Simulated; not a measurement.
# Er2Sb2, r2SCAN: a self-consistent calculation at fixed positions

Program: an electronic-structure code (development build), plane waves with its own PAW datasets. The cell matches entry 9008629 of the Crystallography Open Database, at 1.006 times its volume per atom.

## Input

Lengths are in Å, energies in eV and positions fractional. Keys for the starting density, mixing and convergence are left out.

```yaml
crystal:
  lattice:
    - [3.05892118, 3.05892118, 6.11784236]
    - [-3.05892118, 3.05892118, 0.0]
    - [3.05892118, 3.05892118, 0.0]
  atoms:
    - { symbol: Er, position: [0.0, 0.0, 0.0], spin: 3.0 }
    - { symbol: Er, position: [0.5, 0.5, 0.0], spin: -3.0 }
    - { symbol: Sb, position: [0.0, 0.5, 0.5], spin: 0.0 }
    - { symbol: Sb, position: [0.5, 0.0, 0.5], spin: 0.0 }
kpoints:
  mp_grid: { grid: [3, 4, 5], shift: [0.5, 0.0, 0.0] }
magnetization:
  spin_polarized: true
scf:
  occupations: { method: fermi_dirac }
hamiltonian:
  pseudopotentials: { kind: paw }
  xc: r2scan
basis:
  ecutwfc: 500
```

## Result

- Free energy: -37202.7141 eV per cell, -9300.6785 eV per atom (its zero depends on the PAW datasets)
- Energy extrapolated to zero smearing: -37202.6781 eV per cell
- Valence electrons: 74
- k-points at the start of the run: 31 (the crystal's symmetry wasn't imposed)
- Spin: collinear
- Total spin moment of the cell: about 0.0 μB

Electrons near each atom are the smooth valence density's integral over a sphere (radii in Å: Er 1.40, Sb 1.40). The spheres may overlap, only waves up to 11 Å⁻¹ are summed, and the values aren't ionic charges. The spin moments are the program's own, from other spheres that don't overlap.

| Atom | Electrons | Spin moment, μB |
|---|---|---|
| Er 1 | 19.77 | 2.90 |
| Er 2 | 19.77 | -2.90 |
| Sb 3 | 13.36 | 0.00 |
| Sb 4 | 13.36 | 0.01 |

Long-wave Fourier components of the smooth valence density, as its integral over the cell times exp(-iG·r), in electrons:

| h k l | d, Å | Re | Im |
|---|---|---|---|
| 2 0 1 | 3.532 | 11.3 | 0.00 |
| 0 0 1 | 3.532 | 11.3 | 0.00 |
| 1 1 0 | 3.532 | 11.3 | 0.00 |
| 1 -1 0 | 3.532 | 11.3 | 0.00 |
| 1 1 1 | 3.059 | 47.2 | 0.00 |
| 1 -1 1 | 3.059 | 47.2 | 0.00 |
| 2 0 0 | 3.059 | 47.2 | 0.00 |
| 0 2 0 | 2.163 | 34.8 | 0.00 |
| 1 1 -1 | 2.163 | 34.8 | 0.00 |
| 1 -1 -1 | 2.163 | 34.8 | 0.00 |
| 2 0 2 | 2.163 | 34.8 | 0.00 |
| 3 1 1 | 2.163 | 34.8 | 0.00 |
| 3 -1 1 | 2.163 | 34.8 | 0.00 |
| 0 2 1 | 1.845 | 8.02 | 0.00 |

This state isn't known to be the ground state. An open f shell has many self-consistent states, and a run often ends in a higher one.
